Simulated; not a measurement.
# B8P8, PBE: a self-consistent calculation at fixed positions

Program: an electronic-structure code (development build), plane waves with its own PAW datasets. The cell is a slab in vacuum. It was generated, and needn't be a real material.

## Input

Lengths are in Å, energies in eV and positions fractional. Keys for the starting density, mixing and convergence are left out.

```yaml
crystal:
  lattice:
    - [3.093941, 0.0, 0.0]
    - [-1.543342, 2.693224, 0.0]
    - [0.0, 0.0, 34.9104442]
  atoms:
    - { symbol: B, position: [0.892968, 0.120192, 0.23446018] }
    - { symbol: B, position: [0.533189, 0.457885, 0.30782588] }
    - { symbol: B, position: [0.21986, 0.77927, 0.38227805] }
    - { symbol: B, position: [0.890962, 0.122583, 0.45377317] }
    - { symbol: B, position: [0.545915, 0.42854, 0.52686892] }
    - { symbol: B, position: [0.216213, 0.767154, 0.60103701] }
    - { symbol: B, position: [0.876053, 0.106489, 0.67481637] }
    - { symbol: B, position: [0.534671, 0.42398, 0.74574001] }
    - { symbol: P, position: [0.546209, 0.462999, 0.25339198] }
    - { symbol: P, position: [0.233809, 0.798087, 0.3259121] }
    - { symbol: P, position: [0.872204, 0.09692, 0.40073888] }
    - { symbol: P, position: [0.526482, 0.439864, 0.47237189] }
    - { symbol: P, position: [0.209285, 0.75813, 0.5437449] }
    - { symbol: P, position: [0.876845, 0.080001, 0.61903933] }
    - { symbol: P, position: [0.564977, 0.447828, 0.69043643] }
    - { symbol: P, position: [0.24079, 0.762768, 0.76553982] }
kpoints:
  mp_grid: { grid: [7, 7, 1], shift: [0.0, 0.0, 0.0] }
magnetization:
  spin_polarized: false
scf:
  occupations: { method: fermi_dirac }
hamiltonian:
  pseudopotentials: { kind: paw }
  xc: pbe
basis:
  ecutwfc: 420
efield:
  axis: 3
  dipole_correction: true
```

## Result

- Free energy: -7294.8550 eV per cell, -455.9284 eV per atom (its zero depends on the PAW datasets)
- Energy extrapolated to zero smearing: -7294.7637 eV per cell
- Valence electrons: 64
- k-points at the start of the run: 25
- Spin: not polarised

Electrons near each atom are the smooth valence density's integral over a sphere (radii in Å: B 1.15, P 1.39). The spheres may overlap, only waves up to 11 Å⁻¹ are summed, and the values aren't ionic charges.

| Atom | Electrons |
|---|---|
| B 1 | 3.12 |
| B 2 | 3.57 |
| B 3 | 3.50 |
| B 4 | 3.63 |
| B 5 | 3.62 |
| B 6 | 3.49 |
| B 7 | 3.62 |
| B 8 | 3.44 |
| P 9 | 5.44 |
| P 10 | 5.42 |
| P 11 | 5.53 |
| P 12 | 5.48 |
| P 13 | 5.43 |
| P 14 | 5.44 |
| P 15 | 5.50 |
| P 16 | 5.03 |

Long-wave Fourier components of the smooth valence density, as its integral over the cell times exp(-iG·r), in electrons:

| h k l | d, Å | Re | Im |
|---|---|---|---|
| 0 0 1 | 34.910 | -33.6 | 0.45 |
| 0 0 2 | 17.455 | -8.72 | 0.29 |
| 0 0 3 | 11.637 | 7.89 | -0.51 |
| 0 0 4 | 8.728 | 7.84 | 0.03 |
| 0 0 5 | 6.982 | -1.89 | -0.47 |
| 0 0 6 | 5.818 | -5.70 | 0.74 |
| 0 0 7 | 4.987 | -1.51 | 0.38 |
| 0 0 8 | 4.364 | 3.87 | -0.94 |
| 0 0 9 | 3.879 | 3.24 | 0.25 |
| 0 0 10 | 3.491 | -1.72 | -0.32 |
| 0 0 11 | 3.174 | -5.14 | 0.84 |
| 0 0 12 | 2.909 | -0.24 | -0.26 |
| 0 1 0 | 2.693 | -1.34 | -0.07 |
| 0 0 13 | 2.685 | 11.8 | -0.28 |

This state isn't known to be the ground state.
